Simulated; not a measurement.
# B2W, PBEsol +U with spin-orbit coupling: a self-consistent calculation at fixed positions

Program: an electronic-structure code (development build), plane waves with its own PAW datasets. The cell is a known structure type with other elements put in, then strained and with its atoms displaced. It was generated, and needn't be a real material.

## Input

Lengths are in Å, energies in eV and positions fractional. Keys for the starting density, mixing and convergence are left out.

```yaml
crystal:
  lattice:
    - [0.058909, 2.603283, -0.086796]
    - [2.682879, 0.058909, -0.053618]
    - [1.436209, 1.436829, -3.358642]
  atoms:
    - { symbol: B, position: [0.33119, 0.290809, 0.347756] }
    - { symbol: B, position: [0.677817, 0.630266, 0.653835] }
    - { symbol: W, position: [0.990353, 0.940985, 0.002541], spin: 1, spin_axis: [0.36589, 0.36605, -0.85565] }
kpoints:
  mp_grid: { grid: [7, 7, 6], shift: [0.0, 0.0, 0.5] }
magnetization:
  noncollinear: true
  spin_orbit: true
scf:
  occupations: { method: fermi_dirac }
hamiltonian:
  pseudopotentials: { kind: paw_fr }
  xc: pbesol
  hubbard:
    projectors: all-electron-ortho-atomic
    sites: [{ species: W, l: d, u: 4.06, j: 0.53 }]
basis:
  ecutwfc: 420
```

## Result

- Free energy: -10578.4764 eV per cell, -3526.1588 eV per atom (its zero depends on the PAW datasets)
- Energy extrapolated to zero smearing: -10578.4558 eV per cell
- Valence electrons: 20
- k-points at the start of the run: 294
- Spin: spinor wavefunctions, with every site's spin moment under 0.01 μB

Electrons near each atom are the smooth valence density's integral over a sphere (radii in Å: B 1.15, W 1.40). The spheres may overlap, only waves up to 11 Å⁻¹ are summed, and the values aren't ionic charges.

| Atom | Electrons |
|---|---|
| B 1 | 3.55 |
| B 2 | 3.51 |
| W 3 | 14.02 |

Eigenvalues of the Hubbard occupation matrices (spin and orbital together):

- W 3 5d: 0.45 0.45 0.49 0.49 0.51 0.51 0.57 0.57 0.60 0.60

Long-wave Fourier components of the smooth valence density, as its integral over the cell times exp(-iG·r), in electrons:

| h k l | d, Å | Re | Im |
|---|---|---|---|
| 0 0 1 | 3.281 | 6.41 | -0.12 |
| 0 1 1 | 2.514 | 4.69 | 1.86 |
| 1 0 1 | 2.470 | 4.86 | 0.30 |
| 0 1 0 | 2.449 | 4.38 | 1.84 |
| 1 0 0 | 2.364 | 4.52 | 0.36 |
| 1 1 1 | 1.906 | 4.10 | 1.59 |
| 1 -1 0 | 1.826 | 3.67 | -1.15 |
| 1 0 2 | 1.729 | 3.26 | 0.06 |
| 0 1 2 | 1.727 | 3.08 | 1.02 |
| 1 1 2 | 1.704 | 2.16 | 0.97 |
| 0 1 -1 | 1.664 | 2.62 | 1.00 |
| 0 0 2 | 1.641 | 2.22 | -0.07 |
| 1 0 -1 | 1.623 | 2.54 | 0.16 |
| 1 -1 1 | 1.609 | 1.97 | -0.68 |

This state isn't known to be the ground state.
